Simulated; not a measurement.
# LuYFe4Al4, a composed functional: a self-consistent calculation at fixed positions

Program: an electronic-structure code (development build), plane waves with its own PAW datasets. The cell is a stack of two films. It was generated, and needn't be a real material.

## Input

Lengths are in Å, energies in eV and positions fractional. Keys for the starting density, mixing and convergence are left out.

```yaml
crystal:
  lattice:
    - [4.014438, 0.030186, 0.033363]
    - [-0.025546, -3.358831, -0.001863]
    - [0.105486, 0.006962, 12.741938]
  atoms:
    - { symbol: Lu, position: [0.485398, 0.908617, 0.249247] }
    - { symbol: "Y", position: [0.95314, 0.314635, 0.067998] }
    - { symbol: Fe, position: [0.249023, 0.572398, 0.419623], spin: 4.0 }
    - { symbol: Fe, position: [0.719708, 0.530057, 0.570759], spin: 4.0 }
    - { symbol: Fe, position: [0.142919, 0.625141, 0.730787], spin: 4.0 }
    - { symbol: Fe, position: [0.744631, 0.588142, 0.887177], spin: 4.0 }
    - { symbol: Al, position: [0.78723, 0.002306, 0.424104] }
    - { symbol: Al, position: [0.228482, 0.074684, 0.57682] }
    - { symbol: Al, position: [0.708193, 0.091172, 0.716539] }
    - { symbol: Al, position: [0.217846, 0.079202, 0.880453] }
kpoints:
  mp_grid: { grid: [5, 5, 2], shift: [0.5, 0.5, 0.5] }
magnetization:
  spin_polarized: true
scf:
  occupations: { method: fermi_dirac }
hamiltonian:
  pseudopotentials: { kind: paw }
  xc: { exchange: r2scan, correlation: pbe }
basis:
  ecutwfc: 500
```

## Result

- Free energy: -38701.3495 eV per cell, -3870.1349 eV per atom (its zero depends on the PAW datasets)
- Energy extrapolated to zero smearing: -38701.2433 eV per cell
- Valence electrons: 112
- k-points at the start of the run: 25
- Spin: collinear
- Total spin moment of the cell: about 9.3 μB

Electrons near each atom are the smooth valence density's integral over a sphere (radii in Å: Lu 1.40, Y 1.40, Fe 1.40, Al 1.40). The spheres may overlap, only waves up to 11 Å⁻¹ are summed, and the values aren't ionic charges. The spin moments are the program's own, from other spheres that don't overlap.

| Atom | Electrons | Spin moment, μB |
|---|---|---|
| Lu 1 | 22.97 | 0.00 |
| Y 2 | 8.97 | 0.01 |
| Fe 3 | 15.67 | 2.42 |
| Fe 4 | 15.86 | 2.32 |
| Fe 5 | 15.84 | 2.33 |
| Fe 6 | 15.57 | 2.61 |
| Al 7 | 2.48 | -0.05 |
| Al 8 | 2.48 | -0.07 |
| Al 9 | 2.50 | -0.06 |
| Al 10 | 2.35 | -0.06 |

Long-wave Fourier components of the smooth valence density, as its integral over the cell times exp(-iG·r), in electrons:

| h k l | d, Å | Re | Im |
|---|---|---|---|
| 0 0 1 | 12.741 | -11.7 | 0.83 |
| 0 0 2 | 6.370 | -10.9 | 6.33 |
| 0 0 3 | 4.247 | -4.71 | 11.7 |
| 1 0 0 | 4.014 | -7.28 | 2.78 |
| 1 0 1 | 3.846 | -3.89 | 34.8 |
| 1 0 -1 | 3.810 | 16.8 | -11.6 |
| 1 0 2 | 3.421 | 20.0 | 10.2 |
| 1 0 -2 | 3.371 | 6.97 | 18.3 |
| 0 1 0 | 3.358 | -25.9 | 26.0 |
| 0 1 -1 | 3.248 | 12.9 | 20.5 |
| 0 1 1 | 3.247 | 7.88 | -35.4 |
| 0 0 4 | 3.185 | 7.97 | 3.54 |
| 0 1 -2 | 2.972 | -11.5 | -9.40 |
| 0 1 2 | 2.970 | -31.7 | -21.0 |

A later search on this cell and these settings reached a state 1.5 meV per atom lower, so the state above isn't the ground state.
